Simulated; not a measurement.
# OB, PBE: a self-consistent calculation at fixed positions

Program: an electronic-structure code (development build), plane waves with its own PAW datasets. The system is an isolated atom, molecule or cluster in a periodic box.

## Input

Lengths are in Å, energies in eV and positions fractional. Keys for the starting density, mixing and convergence are left out.

```yaml
crystal:
  lattice:
    - [12.791296, 0.0, 0.0]
    - [0.0, 8.93849, 0.0]
    - [0.0, 0.0, 10.918072]
  atoms:
    - { symbol: O, position: [0.587699, 0.398682, 0.588305] }
    - { symbol: B, position: [0.723589, 0.390521, 0.6429] }
kpoints:
  mp_grid: { grid: [1, 1, 1], shift: [0.0, 0.0, 0.0] }
magnetization:
  spin_polarized: false
scf:
  occupations: { method: fermi_dirac, width: 0.0811 }
  lower_state_search: "off"
hamiltonian:
  pseudopotentials: { kind: paw }
  xc: pbe
basis:
  ecutwfc: 420
```

## Result

- Free energy: -715.4717 eV per cell, -357.7358 eV per atom (its zero depends on the PAW datasets)
- Energy extrapolated to zero smearing: -715.3637 eV per cell
- Valence electrons: 9
- k-points at the start of the run: 1
- Spin: not polarised

Electrons near each atom are the smooth valence density's integral over a sphere (radii in Å: O 0.95, B 1.15). The spheres may overlap, only waves up to 11 Å⁻¹ are summed, and the values aren't ionic charges.

| Atom | Electrons |
|---|---|
| O 1 | 5.24 |
| B 2 | 1.93 |

Long-wave Fourier components of the smooth valence density, as its integral over the cell times exp(-iG·r), in electrons:

| h k l | d, Å | Re | Im |
|---|---|---|---|
| 1 0 0 | 12.791 | -5.63 | 5.75 |
| 0 0 1 | 10.918 | -6.74 | 5.20 |
| 0 1 0 | 8.938 | -6.71 | -5.12 |
| 1 0 1 | 8.304 | 1.05 | -7.07 |
| 1 0 -1 | 8.304 | 8.05 | -1.16 |
| 1 1 0 | 7.327 | 7.57 | -1.05 |
| 1 -1 0 | 7.327 | 1.01 | -7.43 |
| 0 1 1 | 6.916 | 8.03 | -0.01 |
| 0 1 -1 | 6.916 | 2.10 | 7.69 |
| 2 0 0 | 6.396 | 0.55 | -5.79 |
| 1 1 1 | 6.084 | -4.94 | 4.73 |
| 1 1 -1 | 6.084 | -6.70 | -3.77 |
| 1 -1 1 | 6.084 | 3.10 | 5.89 |
| 1 -1 -1 | 6.084 | -5.36 | 5.39 |

This state isn't known to be the ground state.
